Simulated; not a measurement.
# SMg, r2SCAN: a self-consistent calculation at fixed positions

Program: an electronic-structure code (development build), plane waves with its own PAW datasets. The cell matches entry 8104342 of the Crystallography Open Database, at 1.005 times its volume per atom.

## Input

Lengths are in Å, energies in eV and positions fractional. Keys for the starting density, mixing and convergence are left out.

```yaml
crystal:
  lattice:
    - [0.0, 2.601136, 2.601136]
    - [2.601136, 0.0, 2.601136]
    - [2.601136, 2.601136, 0.0]
  atoms:
    - { symbol: S, position: [0.5, 0.5, 0.5] }
    - { symbol: Mg, position: [0.0, 0.0, 0.0] }
kpoints:
  mp_grid: { grid: [6, 6, 6], shift: [0.0, 0.0, 0.0] }
magnetization:
  spin_polarized: false
scf:
  occupations: { method: fermi_dirac }
  lower_state_search: "off"
hamiltonian:
  pseudopotentials: { kind: paw }
  xc: r2scan
basis:
  ecutwfc: 500
```

## Result

- Free energy: -2835.5740 eV per cell, -1417.7870 eV per atom (its zero depends on the PAW datasets)
- Energy extrapolated to zero smearing: -2835.5740 eV per cell
- Valence electrons: 16
- k-points at the start of the run: 16
- Spin: not polarised

Electrons near each atom are the smooth valence density's integral over a sphere (radii in Å: S 1.32, Mg 1.40). The spheres may overlap, only waves up to 11 Å⁻¹ are summed, and the values aren't ionic charges.

| Atom | Electrons |
|---|---|
| S 1 | 5.52 |
| Mg 2 | 8.92 |

Long-wave Fourier components of the smooth valence density, as its integral over the cell times exp(-iG·r), in electrons:

| h k l | d, Å | Re | Im |
|---|---|---|---|
| 0 1 0 | 3.003 | 4.33 | 0.00 |
| 1 0 0 | 3.003 | 4.33 | 0.00 |
| 1 1 1 | 3.003 | 4.33 | 0.00 |
| 0 0 1 | 3.003 | 4.33 | 0.00 |
| 0 1 1 | 2.601 | 8.62 | 0.00 |
| 1 0 1 | 2.601 | 8.62 | 0.00 |
| 1 1 0 | 2.601 | 8.62 | 0.00 |
| 1 2 1 | 1.839 | 5.91 | 0.00 |
| 1 -1 0 | 1.839 | 5.91 | 0.00 |
| 2 1 1 | 1.839 | 5.91 | 0.00 |
| 0 1 -1 | 1.839 | 5.91 | 0.00 |
| 1 0 -1 | 1.839 | 5.91 | 0.00 |
| 1 1 2 | 1.839 | 5.91 | 0.00 |
| 0 2 1 | 1.569 | 4.80 | 0.00 |

This state isn't known to be the ground state.
